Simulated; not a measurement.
# SrN2C, PBE: a self-consistent calculation at fixed positions

Program: an electronic-structure code (development build), plane waves with its own PAW datasets. The cell is strained, with displaced atoms. It was generated, and needn't be a real material.

## Input

Lengths are in Å, energies in eV and positions fractional. Keys for the starting density, mixing and convergence are left out.

```yaml
crystal:
  lattice:
    - [2.028516, 3.523876, 0.003813]
    - [-2.028562, 3.523903, -0.0304]
    - [-1.985411, 1.155287, 4.969189]
  atoms:
    - { symbol: Sr, position: [0.514131, 0.997187, 0.499016] }
    - { symbol: "N", position: [0.056768, 0.853731, 0.241562] }
    - { symbol: "N", position: [0.91742, 0.159055, 0.75396] }
    - { symbol: C, position: [0.018431, 0.999868, 0.001314] }
kpoints:
  mp_grid: { grid: [5, 6, 4], shift: [0.5, 0.5, 0.5] }
magnetization:
  spin_polarized: false
scf:
  occupations: { method: fermi_dirac }
  lower_state_search: "off"
hamiltonian:
  pseudopotentials: { kind: paw }
  xc: pbe
basis:
  ecutwfc: 420
```

## Result

- Free energy: -4566.4023 eV per cell, -1141.6006 eV per atom (its zero depends on the PAW datasets)
- Energy extrapolated to zero smearing: -4566.4023 eV per cell
- Valence electrons: 24
- k-points at the start of the run: 60
- Spin: not polarised

Electrons near each atom are the smooth valence density's integral over a sphere (radii in Å: Sr 1.40, N 1.02, C 1.06). The spheres may overlap, only waves up to 11 Å⁻¹ are summed, and the values aren't ionic charges.

| Atom | Electrons |
|---|---|
| Sr 1 | 8.03 |
| N 2 | 5.38 |
| N 3 | 5.31 |
| C 4 | 5.31 |

Long-wave Fourier components of the smooth valence density, as the integral over the cell of the density times exp(-iG·r), in electrons:

| h k l | d, Å | Re | Im |
|---|---|---|---|
| 0 0 1 | 4.990 | -3.77 | -0.05 |
| 1 1 0 | 3.436 | 3.80 | 0.38 |
| 1 0 0 | 3.431 | 4.10 | 0.76 |
| 0 1 1 | 3.409 | 3.58 | -0.32 |
| 0 1 0 | 3.205 | 11.6 | -0.08 |
| 1 1 1 | 3.179 | 11.1 | -0.38 |
| 1 0 -1 | 3.169 | 10.5 | -0.47 |
| 1 0 1 | 2.577 | 3.20 | -0.75 |
| 1 1 -1 | 2.575 | 2.74 | -0.53 |
| 0 1 2 | 2.539 | 2.41 | 0.11 |
| 0 0 2 | 2.495 | -0.54 | -0.15 |
| 0 1 -1 | 2.301 | -5.91 | 0.22 |
| 1 1 2 | 2.273 | -5.95 | -0.31 |
| 1 0 -2 | 2.267 | -6.14 | -0.05 |

This state isn't known to be the ground state.
